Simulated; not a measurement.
# Se4Au2O10, r2SCAN: a self-consistent calculation at fixed positions

Program: an electronic-structure code (development build), plane waves with its own PAW datasets. The cell is a known structure type with other elements put in, then strained and with its atoms displaced. It was generated, and needn't be a real material.

## Input

Lengths are in Å, energies in eV and positions fractional. Keys for the starting density, mixing and convergence are left out.

```yaml
crystal:
  lattice:
    - [-0.023791, 4.783878, -0.157228]
    - [6.090023, -2.422196, 0.162414]
    - [2.831739, 0.224714, -7.615377]
  atoms:
    - { symbol: Se, position: [0.203027, 0.292311, 0.172572] }
    - { symbol: Se, position: [0.920896, 0.684622, 0.321674] }
    - { symbol: Se, position: [0.808745, 0.695604, 0.819522] }
    - { symbol: Se, position: [0.113978, 0.272159, 0.64791] }
    - { symbol: Au, position: [0.498014, 0.002586, 0.516111] }
    - { symbol: Au, position: [0.456758, 0.966416, 0.005563] }
    - { symbol: O, position: [0.908624, 0.018989, 0.245701] }
    - { symbol: O, position: [0.099664, 0.973662, 0.752061] }
    - { symbol: O, position: [0.413505, 0.290323, 0.333732] }
    - { symbol: O, position: [0.134512, 0.721436, 0.171575] }
    - { symbol: O, position: [0.565385, 0.732989, 0.674106] }
    - { symbol: O, position: [0.885585, 0.25642, 0.821897] }
    - { symbol: O, position: [0.363592, 0.278194, 0.992657] }
    - { symbol: O, position: [0.143581, 0.758354, 0.506123] }
    - { symbol: O, position: [0.601967, 0.736897, 0.006415] }
    - { symbol: O, position: [0.811971, 0.26179, 0.521815] }
kpoints:
  mp_grid: { grid: [4, 3, 3], shift: [0.0, 0.5, 0.0] }
magnetization:
  spin_polarized: false
scf:
  occupations: { method: fermi_dirac }
  lower_state_search: "off"
hamiltonian:
  pseudopotentials: { kind: paw }
  xc: r2scan
basis:
  ecutwfc: 500
```

## Result

- Free energy: -53901.3262 eV per cell, -3368.8329 eV per atom (its zero depends on the PAW datasets)
- Energy extrapolated to zero smearing: -53901.2647 eV per cell
- Valence electrons: 162
- k-points at the start of the run: 19
- Spin: not polarised

Electrons near each atom are the smooth valence density's integral over a sphere (radii in Å: Se 1.40, Au 1.40, O 0.95). The spheres may overlap, only waves up to 11 Å⁻¹ are summed, and the values aren't ionic charges.

| Atom | Electrons |
|---|---|
| Se 1 | 16.91 |
| Se 2 | 16.65 |
| Se 3 | 16.00 |
| Se 4 | 16.00 |
| Au 5 | 18.54 |
| Au 6 | 18.30 |
| O 7 | 5.75 |
| O 8 | 5.83 |
| O 9 | 5.75 |
| O 10 | 6.27 |
| O 11 | 5.75 |
| O 12 | 5.73 |
| O 13 | 5.80 |
| O 14 | 5.72 |
| O 15 | 5.74 |
| O 16 | 5.85 |

Long-wave Fourier components of the smooth valence density, as its integral over the cell times exp(-iG·r), in electrons:

| h k l | d, Å | Re | Im |
|---|---|---|---|
| 0 0 1 | 7.642 | -1.99 | 1.31 |
| 0 1 0 | 5.724 | 22.6 | 2.13 |
| 0 1 1 | 5.567 | -2.47 | 10.5 |
| 1 -1 0 | 4.458 | 4.00 | -3.75 |
| 1 0 0 | 4.360 | 4.46 | -8.02 |
| 1 0 1 | 4.133 | -25.2 | -5.54 |
| 0 1 -1 | 3.983 | 0.37 | 0.97 |
| 1 -1 -1 | 3.976 | 25.8 | 0.44 |
| 0 1 2 | 3.828 | 3.11 | -8.00 |
| 0 0 2 | 3.821 | 0.51 | -8.26 |
| 1 -1 1 | 3.736 | 2.45 | 2.88 |
| 1 0 -1 | 3.515 | 2.73 | -1.23 |
| 1 0 2 | 3.183 | -73.3 | -2.48 |
| 1 1 1 | 3.064 | 20.0 | -4.51 |

This state isn't known to be the ground state.
